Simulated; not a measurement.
# Si2Cu2Lu2, a composed functional: a self-consistent calculation at fixed positions

Program: an electronic-structure code (development build), plane waves with its own PAW datasets. The cell is strained, with displaced atoms. It was generated, and needn't be a real material.

## Input

Lengths are in Å, energies in eV and positions fractional. Keys for the starting density, mixing and convergence are left out.

```yaml
crystal:
  lattice:
    - [2.047288, 3.552797, -0.019562]
    - [-2.057993, 3.558977, -0.015992]
    - [-0.006085, -0.034991, 6.919472]
  atoms:
    - { symbol: Si, position: [0.353941, 0.312285, 0.757904] }
    - { symbol: Si, position: [0.654803, 0.67629, 0.259514] }
    - { symbol: Cu, position: [0.341389, 0.317017, 0.249483], spin: 1.0 }
    - { symbol: Cu, position: [0.654708, 0.642132, 0.754981], spin: 1.0 }
    - { symbol: Lu, position: [0.986571, 0.98388, 0.012856] }
    - { symbol: Lu, position: [0.00177, 0.99217, 0.492365] }
kpoints:
  mp_grid: { grid: [3, 3, 2], shift: [0, 0, 0] }
magnetization:
  spin_polarized: true
scf:
  occupations: { method: fermi_dirac }
hamiltonian:
  pseudopotentials: { kind: paw }
  xc:
    exchange: pbe
    correlation: pbe
    exx: { coeff: 0.207, omega: 0.212 }
basis:
  ecutwfc: 420
```

## Result

The hybrid ran on the mesh above. Its free energy and density were then corrected to a 5×5×3 mesh, by adding the change that a PBE run showed between the two meshes.

- Free energy: -43989.1397 eV per cell, -7331.5233 eV per atom (its zero depends on the PAW datasets)
- Valence electrons: 96
- k-points at the start of the run: 10
- Spin: collinear, with every site's spin moment under 0.01 μB

Electrons near each atom are the smooth valence density's integral over a sphere (radii in Å: Si 1.40, Cu 1.40, Lu 1.40). The spheres may overlap, only waves up to 11 Å⁻¹ are summed, and the values aren't ionic charges.

| Atom | Electrons |
|---|---|
| Si 1 | 3.58 |
| Si 2 | 3.65 |
| Cu 3 | 18.96 |
| Cu 4 | 18.90 |
| Lu 5 | 22.92 |
| Lu 6 | 22.91 |

Long-wave Fourier components of the smooth valence density, as the integral over the cell of the density times exp(-iG·r), in electrons:

| h k l | d, Å | Re | Im |
|---|---|---|---|
| 0 0 1 | 6.919 | 0.54 | -2.94 |
| 0 1 0 | 3.560 | 19.9 | 0.70 |
| 1 1 0 | 3.556 | 22.5 | 2.32 |
| 1 0 0 | 3.551 | 18.2 | 1.24 |
| 0 0 2 | 3.460 | 2.69 | 0.02 |
| 1 1 -1 | 3.176 | -25.4 | 0.77 |
| 0 1 -1 | 3.170 | 22.3 | 6.56 |
| 1 0 -1 | 3.167 | 22.3 | 4.55 |
| 0 1 1 | 3.161 | -23.1 | -4.37 |
| 1 0 1 | 3.151 | -23.1 | -0.73 |
| 1 1 1 | 3.150 | 24.4 | 3.86 |
| 1 1 -2 | 2.492 | 40.1 | 6.08 |
| 1 0 -2 | 2.486 | 45.8 | 2.75 |
| 0 1 -2 | 2.485 | 44.6 | 5.56 |

This state isn't known to be the ground state.
